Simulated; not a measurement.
# O8Ag2La2Ti2, PBE: a self-consistent calculation at fixed positions

Program: an electronic-structure code (development build), plane waves with its own PAW datasets. The cell is strained, with displaced atoms. It was generated, and needn't be a real material.

## Input

Lengths are in Å, energies in eV and positions fractional. Keys for the starting density, mixing and convergence are left out.

```yaml
crystal:
  lattice:
    - [3.885057, -0.004886, 0.003173]
    - [-0.004886, 3.877103, 0.01517]
    - [0.01124, 0.053745, 13.726299]
  atoms:
    - { symbol: O, position: [0.000525, 0.99295, 0.245644] }
    - { symbol: O, position: [0.499684, 0.50444, 0.240918] }
    - { symbol: O, position: [0.507147, 0.496736, 0.7633] }
    - { symbol: O, position: [0.997982, 0.999327, 0.760611] }
    - { symbol: Ag, position: [0.990415, 0.496355, 0.581525] }
    - { symbol: Ag, position: [0.506823, 0.998351, 0.422682] }
    - { symbol: La, position: [0.003527, 0.496022, 0.887739] }
    - { symbol: La, position: [0.504176, 0.003394, 0.109743] }
    - { symbol: Ti, position: [0.005517, 0.497786, 0.274015] }
    - { symbol: Ti, position: [0.501947, 0.000297, 0.723399] }
    - { symbol: O, position: [0.995338, 0.512263, 0.076549] }
    - { symbol: O, position: [0.507111, 0.002341, 0.923521] }
    - { symbol: O, position: [0.001618, 0.499351, 0.405755] }
    - { symbol: O, position: [0.498077, 0.999544, 0.598936] }
kpoints:
  mp_grid: { grid: [5, 5, 2], shift: [0.0, 0.0, 0.5] }
magnetization:
  spin_polarized: false
scf:
  occupations: { method: fermi_dirac }
  lower_state_search: "off"
hamiltonian:
  pseudopotentials: { kind: paw }
  xc: pbe
basis:
  ecutwfc: 420
```

## Result

- Free energy: -37235.1524 eV per cell, -2659.6537 eV per atom (its zero depends on the PAW datasets)
- Energy extrapolated to zero smearing: -37235.1523 eV per cell
- Valence electrons: 132
- k-points at the start of the run: 25
- Spin: not polarised

Electrons near each atom are the smooth valence density's integral over a sphere (radii in Å: O 0.95, Ag 1.40, La 1.40, Ti 1.40). The spheres may overlap, only waves up to 11 Å⁻¹ are summed, and the values aren't ionic charges.

| Atom | Electrons |
|---|---|
| O 1 | 5.70 |
| O 2 | 5.69 |
| O 3 | 5.69 |
| O 4 | 5.69 |
| Ag 5 | 17.75 |
| Ag 6 | 17.75 |
| La 7 | 8.10 |
| La 8 | 8.09 |
| Ti 9 | 11.83 |
| Ti 10 | 12.03 |
| O 11 | 5.56 |
| O 12 | 5.56 |
| O 13 | 5.58 |
| O 14 | 5.66 |

Long-wave Fourier components of the smooth valence density, as its integral over the cell times exp(-iG·r), in electrons:

| h k l | d, Å | Re | Im |
|---|---|---|---|
| 0 0 1 | 13.726 | -18.2 | 0.64 |
| 0 0 2 | 6.863 | -10.4 | -0.09 |
| 0 0 3 | 4.575 | -0.28 | 0.18 |
| 1 0 0 | 3.885 | -0.02 | 1.89 |
| 0 1 0 | 3.877 | 0.02 | 0.03 |
| 1 0 1 | 3.740 | -0.76 | -6.79 |
| 0 1 1 | 3.739 | 0.39 | 6.26 |
| 1 0 -1 | 3.737 | 0.65 | 5.18 |
| 0 1 -1 | 3.723 | -1.20 | -5.71 |
| 0 0 4 | 3.432 | 0.24 | -0.05 |
| 0 1 2 | 3.387 | 0.64 | 7.60 |
| 1 0 2 | 3.383 | -0.18 | -6.57 |
| 1 0 -2 | 3.378 | -1.06 | 8.29 |
| 0 1 -2 | 3.364 | 0.42 | -7.82 |

This state isn't known to be the ground state.
